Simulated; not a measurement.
# Bi, r2SCAN: a self-consistent calculation at fixed positions

Program: an electronic-structure code (development build), plane waves with its own PAW datasets. The system is an isolated atom, molecule or cluster in a periodic box.

## Input

Lengths are in Å, energies in eV and positions fractional. Keys for the starting density, mixing and convergence are left out.

```yaml
crystal:
  lattice:
    - [10.680512, 0.0, 0.0]
    - [0.0, 10.957084, 0.0]
    - [0.0, 0.0, 10.72296]
  atoms:
    - { symbol: Bi, position: [0.5, 0.5, 0.5], spin: 3.0 }
kpoints:
  mp_grid: { grid: [1, 1, 1], shift: [0.0, 0.0, 0.0] }
magnetization:
  spin_polarized: true
scf:
  occupations: { method: gaussian, width: 0.0234 }
hamiltonian:
  pseudopotentials: { kind: paw }
  xc: r2scan
basis:
  ecutwfc: 500
```

## Result

- Free energy: -12408.7726 eV per cell, -12408.7726 eV per atom (its zero depends on the PAW datasets)
- Energy extrapolated to zero smearing: -12408.7726 eV per cell
- Valence electrons: 15
- k-points at the start of the run: 1
- Spin: collinear
- Total spin moment of the cell: about 3.0 μB

Electrons near each atom are the smooth valence density's integral over a sphere (radii in Å: Bi 1.40). The spheres may overlap, only waves up to 11 Å⁻¹ are summed, and the values aren't ionic charges. The spin moments are the program's own, from other spheres that don't overlap.

| Atom | Electrons | Spin moment, μB |
|---|---|---|
| Bi 1 | 12.68 | 3.00 |

Long-wave Fourier components of the smooth valence density, as its integral over the cell times exp(-iG·r), in electrons:

| h k l | d, Å | Re | Im |
|---|---|---|---|
| 0 1 0 | 10.957 | -14.1 | 0.00 |
| 0 0 1 | 10.723 | -14.1 | 0.00 |
| 1 0 0 | 10.681 | -14.1 | 0.00 |
| 0 1 1 | 7.664 | 13.3 | 0.00 |
| 0 1 -1 | 7.664 | 13.3 | 0.00 |
| 1 1 0 | 7.648 | 13.3 | 0.00 |
| 1 -1 0 | 7.648 | 13.3 | 0.00 |
| 1 0 1 | 7.567 | 13.3 | 0.00 |
| 1 0 -1 | 7.567 | 13.3 | 0.00 |
| 1 1 1 | 6.227 | -12.6 | 0.00 |
| 1 1 -1 | 6.227 | -12.6 | 0.00 |
| 1 -1 1 | 6.227 | -12.6 | 0.00 |
| 1 -1 -1 | 6.227 | -12.6 | 0.00 |
| 0 2 0 | 5.479 | 12.0 | 0.00 |

This state isn't known to be the ground state.
